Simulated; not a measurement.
# ScSe, a composed functional: a self-consistent calculation at fixed positions

Program: an electronic-structure code (development build), plane waves with its own PAW datasets. The cell is a known structure type with other elements put in, then strained and with its atoms displaced. It was generated, and needn't be a real material.

## Input

Lengths are in Å, energies in eV and positions fractional. Keys for the starting density, mixing and convergence are left out.

```yaml
crystal:
  lattice:
    - [-0.040465, 2.712206, 2.716613]
    - [2.577897, 0.022793, 2.653356]
    - [2.557977, 2.629029, 0.042713]
  atoms:
    - { symbol: Sc, position: [0.501116, 0.524477, 0.489294] }
    - { symbol: Se, position: [0.992023, 0.979879, 0.001402] }
kpoints:
  mp_grid: { grid: [6, 6, 6], shift: [0.0, 0.5, 0.0] }
magnetization:
  spin_polarized: false
scf:
  occupations: { method: fermi_dirac }
  lower_state_search: "off"
hamiltonian:
  pseudopotentials: { kind: paw }
  xc: { exchange: r2scan, correlation: pbe }
basis:
  ecutwfc: 500
```

## Result

- Free energy: -7621.6976 eV per cell, -3810.8488 eV per atom (its zero depends on the PAW datasets)
- Energy extrapolated to zero smearing: -7621.6827 eV per cell
- Valence electrons: 27
- k-points at the start of the run: 108
- Spin: not polarised

Electrons near each atom are the smooth valence density's integral over a sphere (radii in Å: Sc 1.40, Se 1.40). The spheres may overlap, only waves up to 11 Å⁻¹ are summed, and the values aren't ionic charges.

| Atom | Electrons |
|---|---|
| Sc 1 | 9.78 |
| Se 2 | 15.50 |

Long-wave Fourier components of the smooth valence density, as the integral over the cell of the density times exp(-iG·r), in electrons:

| h k l | d, Å | Re | Im |
|---|---|---|---|
| 1 0 0 | 3.115 | 4.68 | 0.62 |
| 1 1 1 | 3.051 | 4.52 | 2.48 |
| 0 1 0 | 3.019 | 4.62 | 2.39 |
| 0 0 1 | 2.989 | 4.63 | -0.53 |
| 1 1 0 | 2.662 | 15.5 | 0.84 |
| 1 0 1 | 2.657 | 15.7 | 0.76 |
| 0 1 1 | 2.588 | 15.2 | 0.67 |
| 2 1 1 | 1.919 | 11.1 | 1.23 |
| 1 -1 0 | 1.875 | 10.9 | -0.02 |
| 1 0 -1 | 1.862 | 10.8 | 0.15 |
| 1 2 1 | 1.849 | 10.3 | 1.20 |
| 0 1 -1 | 1.844 | 10.6 | 0.18 |
| 1 1 2 | 1.833 | 10.6 | 1.03 |
| 2 0 1 | 1.628 | 3.22 | 0.41 |

This state isn't known to be the ground state.
